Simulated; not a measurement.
# Tl3Y, r2SCAN: a self-consistent calculation at fixed positions

Program: an electronic-structure code (development build), plane waves with its own PAW datasets. The cell matches entry 1527196 of the Crystallography Open Database, at 1.044 times its volume per atom.

## Input

Lengths are in Å, energies in eV and positions fractional. Keys for the starting density, mixing and convergence are left out.

```yaml
crystal:
  lattice:
    - [4.748475, 0.0, 0.0]
    - [0.0, 4.748475, 0.0]
    - [0.0, 0.0, 4.748475]
  atoms:
    - { symbol: Tl, position: [0.0, 0.5, 0.5] }
    - { symbol: Tl, position: [0.5, 0.0, 0.5] }
    - { symbol: Tl, position: [0.5, 0.5, 0.0] }
    - { symbol: "Y", position: [0.0, 0.0, 0.0] }
kpoints:
  mp_grid: { grid: [4, 4, 4], shift: [0.0, 0.0, 0.0] }
magnetization:
  spin_polarized: false
scf:
  occupations: { method: tetrahedron }
  lower_state_search: "off"
hamiltonian:
  pseudopotentials: { kind: paw }
  xc: r2scan
basis:
  ecutwfc: 500
```

## Result

- Free energy: -38236.8946 eV per cell, -9559.2236 eV per atom (its zero depends on the PAW datasets)
- Valence electrons: 50
- k-points at the start of the run: 10
- Spin: not polarised

Electrons near each atom are the smooth valence density's integral over a sphere (radii in Å: Tl 1.40, Y 1.40). The spheres may overlap, only waves up to 11 Å⁻¹ are summed, and the values aren't ionic charges.

| Atom | Electrons |
|---|---|
| Tl 1 | 11.35 |
| Tl 2 | 11.35 |
| Tl 3 | 11.35 |
| Y 4 | 8.76 |

Long-wave Fourier components of the smooth valence density, as its integral over the cell times exp(-iG·r), in electrons:

| h k l | d, Å | Re | Im |
|---|---|---|---|
| 0 0 1 | 4.748 | -2.13 | 0.00 |
| 0 1 0 | 4.748 | -2.13 | 0.00 |
| 1 0 0 | 4.748 | -2.13 | 0.00 |
| 0 1 1 | 3.358 | -2.00 | 0.00 |
| 0 1 -1 | 3.358 | -2.00 | 0.00 |
| 1 0 1 | 3.358 | -2.00 | 0.00 |
| 1 0 -1 | 3.358 | -2.00 | 0.00 |
| 1 1 0 | 3.358 | -2.00 | 0.00 |
| 1 -1 0 | 3.358 | -2.00 | 0.00 |
| 1 1 1 | 2.741 | 23.3 | 0.00 |
| 1 1 -1 | 2.741 | 23.3 | 0.00 |
| 1 -1 1 | 2.741 | 23.3 | 0.00 |
| 1 -1 -1 | 2.741 | 23.3 | 0.00 |
| 0 0 2 | 2.374 | 19.1 | 0.00 |

This state isn't known to be the ground state.
